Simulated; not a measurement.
# Cl4Zr2, a composed functional: a self-consistent calculation at fixed positions

Program: an electronic-structure code (development build), plane waves with its own PAW datasets. The cell is disordered. It was generated, and needn't be a real material.

## Input

Lengths are in Å, energies in eV and positions fractional. Keys for the starting density, mixing and convergence are left out.

```yaml
crystal:
  lattice:
    - [5.834138, -0.170167, -0.213727]
    - [-0.862397, 4.717622, 0.202477]
    - [-0.110484, -0.144912, 5.347292]
  atoms:
    - { symbol: Cl, position: [0.939859, 0.57389, 0.078806] }
    - { symbol: Cl, position: [0.684526, 0.159004, 0.881321] }
    - { symbol: Zr, position: [0.454699, 0.614216, 0.10683] }
    - { symbol: Zr, position: [0.089949, 0.473551, 0.59052] }
    - { symbol: Cl, position: [0.145915, 0.059209, 0.005884] }
    - { symbol: Cl, position: [0.86482, 0.933638, 0.376198] }
kpoints:
  mp_grid: { grid: [3, 4, 4], shift: [0.0, 0.0, 0.0] }
magnetization:
  spin_polarized: false
scf:
  occupations: { method: fermi_dirac }
  lower_state_search: "off"
hamiltonian:
  pseudopotentials: { kind: paw }
  xc: { exchange: r2scan, correlation: pbe }
basis:
  ecutwfc: 500
```

## Result

- Free energy: -12725.2433 eV per cell, -2120.8739 eV per atom (its zero depends on the PAW datasets)
- Energy extrapolated to zero smearing: -12725.2119 eV per cell
- Valence electrons: 52
- k-points at the start of the run: 26
- Spin: not polarised

Electrons near each atom are the smooth valence density's integral over a sphere (radii in Å: Cl 1.28, Zr 1.40). The spheres may overlap, only waves up to 11 Å⁻¹ are summed, and the values aren't ionic charges.

| Atom | Electrons |
|---|---|
| Cl 1 | 6.43 |
| Cl 2 | 6.29 |
| Zr 3 | 9.61 |
| Zr 4 | 9.60 |
| Cl 5 | 6.30 |
| Cl 6 | 6.31 |

Long-wave Fourier components of the smooth valence density, as its integral over the cell times exp(-iG·r), in electrons:

| h k l | d, Å | Re | Im |
|---|---|---|---|
| 1 0 0 | 5.702 | 9.19 | -0.53 |
| 0 0 1 | 5.342 | 10.2 | -3.62 |
| 0 1 0 | 4.693 | -6.87 | 2.30 |
| 1 -1 0 | 4.064 | -1.06 | 8.72 |
| 1 0 -1 | 4.007 | -8.86 | -1.89 |
| 1 0 1 | 3.798 | -6.46 | 2.00 |
| 0 1 1 | 3.539 | 9.15 | 0.73 |
| 0 1 -1 | 3.513 | -6.59 | 0.46 |
| 1 -1 -1 | 3.307 | 2.00 | 3.91 |
| 1 1 0 | 3.301 | 0.62 | 3.69 |
| 1 -1 1 | 3.167 | 2.52 | -13.1 |
| 2 0 0 | 2.851 | 5.66 | -1.75 |
| 1 1 -1 | 2.841 | 8.91 | -2.98 |
| 1 1 1 | 2.776 | 4.36 | -10.2 |

This state isn't known to be the ground state.
